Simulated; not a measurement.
# Er2N2, PBE +U: a self-consistent calculation at fixed positions

Program: an electronic-structure code (development build), plane waves with its own PAW datasets. The cell is a known structure type with other elements put in, at an estimated volume. It was generated, and needn't be a real material.

## Input

Lengths are in Å, energies in eV and positions fractional. Keys for the starting density, mixing and convergence are left out.

```yaml
crystal:
  lattice:
    - [4.81194567, 2.40597284, 2.40597284]
    - [2.40597284, 4.81194567, 2.40597284]
    - [2.40597284, 2.40597284, 4.81194567]
  atoms:
    - { symbol: Er, position: [0.0, 0.0, 0.0], spin: 3.0 }
    - { symbol: Er, position: [0.5, 0.5, 0.5], spin: -3.0 }
    - { symbol: "N", position: [0.25, 0.25, 0.25] }
    - { symbol: "N", position: [0.75, 0.75, 0.75] }
kpoints:
  mp_grid: { grid: [6, 6, 6], shift: [0.5, 0.5, 0.5] }
magnetization:
  spin_polarized: true
scf:
  occupations: { method: fermi_dirac, width: 0.0498 }
hamiltonian:
  pseudopotentials: { kind: paw }
  xc: pbe
  hubbard:
    projectors: all-electron-ortho-atomic
    sites: [{ species: Er, l: f, u_eff: 4.42 }]
basis:
  ecutwfc: 420
```

## Result

- Free energy: -24947.7378 eV per cell, -6236.9345 eV per atom (its zero depends on the PAW datasets)
- Energy extrapolated to zero smearing: -24947.7375 eV per cell
- Valence electrons: 54
- k-points at the start of the run: 28
- Spin: collinear
- Total spin moment of the cell: about 0.0 μB

Electrons near each atom are the smooth valence density's integral over a sphere (radii in Å: Er 1.40, N 1.02). The spheres may overlap, only waves up to 11 Å⁻¹ are summed, and the values aren't ionic charges. The spin moments are the program's own, from other spheres that don't overlap.

| Atom | Electrons | Spin moment, μB |
|---|---|---|
| Er 1 | 20.06 | 2.96 |
| Er 2 | 20.06 | -2.96 |
| N 3 | 4.87 | 0.00 |
| N 4 | 4.87 | 0.00 |

Long-wave Fourier components of the smooth valence density, as its integral over the cell times exp(-iG·r), in electrons:

| h k l | d, Å | Re | Im |
|---|---|---|---|
| 2 2 2 | 2.778 | 20.8 | 0.00 |
| 0 1 1 | 2.778 | 20.8 | 0.00 |
| 1 0 1 | 2.778 | 20.8 | 0.00 |
| 1 1 0 | 2.778 | 20.8 | 0.00 |
| 1 2 1 | 2.406 | 30.0 | 0.00 |
| 2 1 1 | 2.406 | 30.0 | 0.00 |
| 1 1 2 | 2.406 | 30.0 | 0.00 |
| 2 3 3 | 1.701 | 19.0 | 0.00 |
| 3 2 3 | 1.701 | 19.0 | 0.00 |
| 3 3 2 | 1.701 | 19.0 | 0.00 |
| 0 1 -1 | 1.701 | 19.0 | 0.00 |
| 1 0 -1 | 1.701 | 19.0 | 0.00 |
| 1 -1 0 | 1.701 | 19.0 | 0.00 |
| 3 4 3 | 1.451 | 10.6 | 0.00 |

This state isn't known to be the ground state. An open f shell has many self-consistent states, and a run often ends in a higher one.
